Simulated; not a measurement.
# Ag4Ho2, PBE: a self-consistent calculation at fixed positions

Program: an electronic-structure code (development build), plane waves with its own PAW datasets. The cell is a known structure type with other elements put in, then strained and with its atoms displaced. It was generated, and needn't be a real material.

## Input

Lengths are in Å, energies in eV and positions fractional. Keys for the starting density, mixing and convergence are left out.

```yaml
crystal:
  lattice:
    - [-2.350986, 3.762155, 3.988544]
    - [4.704945, 0.000922, 0.000884]
    - [2.35246, 3.761297, -3.986865]
  atoms:
    - { symbol: Ag, position: [0.214365, 0.156212, 0.898348] }
    - { symbol: Ag, position: [0.613706, 0.163286, 0.283118] }
    - { symbol: Ag, position: [0.785661, 0.83664, 0.116667] }
    - { symbol: Ag, position: [0.389547, 0.824956, 0.722387] }
    - { symbol: Ho, position: [0.802154, 0.559722, 0.699319] }
    - { symbol: Ho, position: [0.202561, 0.452331, 0.291359] }
kpoints:
  mp_grid: { grid: [4, 5, 4], shift: [0.5, 0.5, 0.5] }
magnetization:
  spin_polarized: false
scf:
  occupations: { method: fermi_dirac }
  lower_state_search: "off"
hamiltonian:
  pseudopotentials: { kind: paw }
  xc: pbe
basis:
  ecutwfc: 420
```

## Result

- Free energy: -52998.1828 eV per cell, -8833.0305 eV per atom (its zero depends on the PAW datasets)
- Energy extrapolated to zero smearing: -52997.4590 eV per cell
- Valence electrons: 118
- k-points at the start of the run: 40
- Spin: not polarised

Electrons near each atom are the smooth valence density's integral over a sphere (radii in Å: Ag 1.40, Ho 1.40). The spheres may overlap, only waves up to 11 Å⁻¹ are summed, and the values aren't ionic charges.

| Atom | Electrons |
|---|---|
| Ag 1 | 18.13 |
| Ag 2 | 18.12 |
| Ag 3 | 18.14 |
| Ag 4 | 18.11 |
| Ho 5 | 18.84 |
| Ho 6 | 18.85 |

Long-wave Fourier components of the smooth valence density, as its integral over the cell times exp(-iG·r), in electrons:

| h k l | d, Å | Re | Im |
|---|---|---|---|
| 1 0 0 | 5.474 | -6.97 | 0.09 |
| 0 0 1 | 5.472 | 9.24 | -1.41 |
| 0 1 0 | 4.053 | 0.54 | 2.06 |
| 1 -1 -1 | 4.052 | 0.28 | 0.11 |
| 0 1 1 | 3.990 | -1.55 | -1.25 |
| 1 -1 0 | 3.988 | 0.96 | 0.70 |
| 1 0 -1 | 3.988 | -1.72 | -1.89 |
| 1 0 1 | 3.762 | 14.6 | -2.16 |
| 1 1 0 | 2.821 | -27.9 | 0.57 |
| 0 1 -1 | 2.820 | 30.7 | -0.23 |
| 2 -1 -1 | 2.820 | -27.8 | -0.28 |
| 1 -1 -2 | 2.820 | 27.9 | -0.96 |
| 1 1 1 | 2.758 | 43.6 | -0.30 |
| 0 1 2 | 2.757 | 43.9 | -1.08 |

This state isn't known to be the ground state.
